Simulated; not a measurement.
# Lu4I4O4, r2SCAN: a self-consistent calculation at fixed positions

Program: an electronic-structure code (development build), plane waves with its own PAW datasets. The cell is strained, with displaced atoms. It was generated, and needn't be a real material.

## Input

Lengths are in Å, energies in eV and positions fractional. Keys for the starting density, mixing and convergence are left out.

```yaml
crystal:
  lattice:
    - [8.094491, 0.00062, -0.044923]
    - [0.00031, 3.951416, -0.040074]
    - [-0.053492, -0.095436, 9.240545]
  atoms:
    - { symbol: Lu, position: [0.362682, 0.743067, 0.399484] }
    - { symbol: Lu, position: [0.867644, 0.788497, 0.369824] }
    - { symbol: Lu, position: [0.134293, 0.265273, 0.60743] }
    - { symbol: Lu, position: [0.630212, 0.256874, 0.61577] }
    - { symbol: I, position: [0.129484, 0.321035, 0.171106] }
    - { symbol: I, position: [0.62934, 0.2619, 0.161496] }
    - { symbol: I, position: [0.356896, 0.792881, 0.820109] }
    - { symbol: I, position: [0.88265, 0.755964, 0.822015] }
    - { symbol: O, position: [0.378133, 0.191729, 0.505258] }
    - { symbol: O, position: [0.891336, 0.234857, 0.483365] }
    - { symbol: O, position: [0.130166, 0.746401, 0.458472] }
    - { symbol: O, position: [0.609195, 0.732715, 0.512643] }
kpoints:
  mp_grid: { grid: [3, 5, 2], shift: [0.5, 0.5, 0.0] }
magnetization:
  spin_polarized: false
scf:
  occupations: { method: fermi_dirac, width: 0.0735 }
  lower_state_search: "off"
hamiltonian:
  pseudopotentials: { kind: paw }
  xc: r2scan
basis:
  ecutwfc: 500
```

## Result

- Free energy: -91383.6357 eV per cell, -7615.3030 eV per atom (its zero depends on the PAW datasets)
- Energy extrapolated to zero smearing: -91383.6357 eV per cell
- Valence electrons: 192
- k-points at the start of the run: 16
- Spin: not polarised

Electrons near each atom are the smooth valence density's integral over a sphere (radii in Å: Lu 1.40, I 1.40, O 0.95). The spheres may overlap, only waves up to 11 Å⁻¹ are summed, and the values aren't ionic charges.

| Atom | Electrons |
|---|---|
| Lu 1 | 23.27 |
| Lu 2 | 22.86 |
| Lu 3 | 22.78 |
| Lu 4 | 22.83 |
| I 5 | 15.14 |
| I 6 | 15.12 |
| I 7 | 15.12 |
| I 8 | 15.11 |
| O 9 | 5.82 |
| O 10 | 5.76 |
| O 11 | 5.80 |
| O 12 | 5.77 |

Long-wave Fourier components of the smooth valence density, as its integral over the cell times exp(-iG·r), in electrons:

| h k l | d, Å | Re | Im |
|---|---|---|---|
| 0 0 1 | 9.239 | -64.7 | -1.09 |
| 1 0 0 | 8.094 | 1.75 | -3.59 |
| 1 0 -1 | 6.123 | 0.05 | 8.01 |
| 1 0 1 | 6.054 | 3.86 | -0.02 |
| 0 0 2 | 4.619 | 2.82 | -0.14 |
| 2 0 0 | 4.047 | -9.55 | -0.47 |
| 1 0 -2 | 4.032 | -8.51 | -12.5 |
| 1 0 2 | 3.993 | -3.12 | 1.46 |
| 0 1 0 | 3.951 | 0.25 | 0.69 |
| 2 0 -1 | 3.723 | -3.91 | -1.84 |
| 2 0 1 | 3.692 | 9.97 | -0.63 |
| 0 1 -1 | 3.660 | -12.5 | -4.57 |
| 0 1 1 | 3.606 | 5.73 | 3.49 |
| 1 -1 0 | 3.550 | -4.77 | 2.51 |

This state isn't known to be the ground state.
